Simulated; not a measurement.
# Ni4O8Zn2, PBE: a self-consistent calculation at fixed positions

Program: an electronic-structure code (development build), plane waves with its own PAW datasets. The cell is disordered. It was generated, and needn't be a real material.

## Input

Lengths are in Å, energies in eV and positions fractional. Keys for the starting density, mixing and convergence are left out.

```yaml
crystal:
  lattice:
    - [5.779443, -0.676048, -0.488147]
    - [0.259718, 5.030877, 0.747525]
    - [-0.387911, -0.709378, 5.180542]
  atoms:
    - { symbol: Ni, position: [0.145457, 0.036981, 0.129175] }
    - { symbol: Ni, position: [0.97611, 0.682352, 0.567374] }
    - { symbol: Ni, position: [0.699974, 0.108539, 0.120604] }
    - { symbol: Ni, position: [0.552009, 0.604476, 0.148995] }
    - { symbol: O, position: [0.732337, 0.181688, 0.651585] }
    - { symbol: O, position: [0.068305, 0.443489, 0.924019] }
    - { symbol: O, position: [0.714415, 0.783235, 0.818844] }
    - { symbol: O, position: [0.972077, 0.112656, 0.475326] }
    - { symbol: O, position: [0.17517, 0.385041, 0.397012] }
    - { symbol: O, position: [0.619492, 0.503506, 0.5717] }
    - { symbol: O, position: [0.451343, 0.246229, 0.370513] }
    - { symbol: O, position: [0.934538, 0.651672, 0.135666] }
    - { symbol: Zn, position: [0.405022, 0.844499, 0.529853] }
    - { symbol: Zn, position: [0.365982, 0.275874, 0.779054] }
kpoints:
  mp_grid: { grid: [3, 4, 4], shift: [0.0, 0.0, 0.0] }
magnetization:
  spin_polarized: false
scf:
  occupations: { method: fermi_dirac }
  lower_state_search: "off"
hamiltonian:
  pseudopotentials: { kind: paw }
  xc: pbe
basis:
  ecutwfc: 420
```

## Result

- Free energy: -34507.2759 eV per cell, -2464.8054 eV per atom (its zero depends on the PAW datasets)
- Energy extrapolated to zero smearing: -34507.0249 eV per cell
- Valence electrons: 144
- k-points at the start of the run: 26
- Spin: not polarised

Electrons near each atom are the smooth valence density's integral over a sphere (radii in Å: Ni 1.38, O 0.95, Zn 1.40). The spheres may overlap, only waves up to 11 Å⁻¹ are summed, and the values aren't ionic charges.

| Atom | Electrons |
|---|---|
| Ni 1 | 17.23 |
| Ni 2 | 17.22 |
| Ni 3 | 17.16 |
| Ni 4 | 17.26 |
| O 5 | 5.32 |
| O 6 | 5.36 |
| O 7 | 5.39 |
| O 8 | 5.36 |
| O 9 | 5.40 |
| O 10 | 5.45 |
| O 11 | 5.47 |
| O 12 | 5.33 |
| Zn 13 | 11.22 |
| Zn 14 | 11.27 |

Long-wave Fourier components of the smooth valence density, as its integral over the cell times exp(-iG·r), in electrons:

| h k l | d, Å | Re | Im |
|---|---|---|---|
| 1 0 0 | 5.765 | -3.33 | 5.31 |
| 0 0 1 | 5.191 | -1.13 | -15.0 |
| 0 1 0 | 5.078 | 2.90 | -0.36 |
| 1 0 -1 | 4.158 | -6.87 | 2.95 |
| 1 -1 0 | 3.962 | 13.0 | -9.56 |
| 1 1 0 | 3.675 | -2.44 | 4.13 |
| 0 1 -1 | 3.636 | 10.7 | -0.94 |
| 0 1 1 | 3.624 | 5.84 | -20.5 |
| 1 0 1 | 3.614 | -4.69 | 9.52 |
| 1 -1 -1 | 3.303 | 7.13 | 16.6 |
| 1 1 -1 | 3.138 | 19.4 | 12.1 |
| 1 -1 1 | 3.016 | 17.8 | 1.64 |
| 2 0 0 | 2.882 | 14.1 | -15.7 |
| 1 1 1 | 2.878 | -8.95 | -22.8 |

This state isn't known to be the ground state.
